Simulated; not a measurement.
# Mn2Ge2O6, r2SCAN: a self-consistent calculation at fixed positions

Program: an electronic-structure code (development build), plane waves with its own PAW datasets. The cell is strained, with displaced atoms. It was generated, and needn't be a real material.

## Input

Lengths are in Å, energies in eV and positions fractional. Keys for the starting density, mixing and convergence are left out.

```yaml
crystal:
  lattice:
    - [4.996374, 0.048581, 0.025035]
    - [-2.456114, 4.441945, -0.016883]
    - [-2.460327, 1.459655, 4.856918]
  atoms:
    - { symbol: Mn, position: [0.387239, 0.61506, 0.122733] }
    - { symbol: Mn, position: [0.634138, 0.374254, 0.907261] }
    - { symbol: Ge, position: [0.213676, 0.827113, 0.457826] }
    - { symbol: Ge, position: [0.881312, 0.188514, 0.528895] }
    - { symbol: O, position: [0.554766, 0.801164, 0.749971] }
    - { symbol: O, position: [0.241186, 0.015539, 0.774549] }
    - { symbol: O, position: [0.982061, 0.418949, 0.73672] }
    - { symbol: O, position: [0.474862, 0.185786, 0.244039] }
    - { symbol: O, position: [0.846848, 0.926159, 0.296251] }
    - { symbol: O, position: [0.056425, 0.526209, 0.266314] }
kpoints:
  mp_grid: { grid: [4, 4, 4], shift: [0.0, 0.5, 0.5] }
magnetization:
  spin_polarized: false
scf:
  occupations: { method: fermi_dirac, width: 0.1064 }
  lower_state_search: "off"
hamiltonian:
  pseudopotentials: { kind: paw }
  xc: r2scan
basis:
  ecutwfc: 500
```

## Result

- Free energy: -19819.0637 eV per cell, -1981.9064 eV per atom (its zero depends on the PAW datasets)
- Energy extrapolated to zero smearing: -19818.8882 eV per cell
- Valence electrons: 94
- k-points at the start of the run: 32
- Spin: not polarised

Electrons near each atom are the smooth valence density's integral over a sphere (radii in Å: Mn 1.40, Ge 1.40, O 0.95). The spheres may overlap, only waves up to 11 Å⁻¹ are summed, and the values aren't ionic charges.

| Atom | Electrons |
|---|---|
| Mn 1 | 14.34 |
| Mn 2 | 14.32 |
| Ge 3 | 14.04 |
| Ge 4 | 14.01 |
| O 5 | 5.74 |
| O 6 | 5.64 |
| O 7 | 5.76 |
| O 8 | 5.76 |
| O 9 | 5.68 |
| O 10 | 5.82 |

Long-wave Fourier components of the smooth valence density, as its integral over the cell times exp(-iG·r), in electrons:

| h k l | d, Å | Re | Im |
|---|---|---|---|
| 0 0 1 | 4.871 | -4.44 | -2.52 |
| 0 1 0 | 4.273 | -4.40 | -0.77 |
| 1 0 0 | 4.218 | -3.29 | -3.32 |
| 1 -1 -1 | 4.136 | 4.63 | -4.55 |
| 0 1 1 | 3.807 | -10.6 | 0.23 |
| 1 0 -1 | 3.754 | -14.7 | 2.07 |
| 1 -1 0 | 3.737 | -16.1 | 3.35 |
| 0 1 -1 | 2.830 | -27.6 | -2.93 |
| 1 0 1 | 2.820 | -29.6 | 3.03 |
| 1 -1 -2 | 2.777 | -28.7 | 1.04 |
| 1 1 0 | 2.579 | 24.1 | -6.67 |
| 1 -2 -1 | 2.536 | 28.9 | -1.25 |
| 2 -1 -1 | 2.498 | 18.6 | -5.40 |
| 0 1 2 | 2.443 | 5.32 | 1.34 |

This state isn't known to be the ground state.
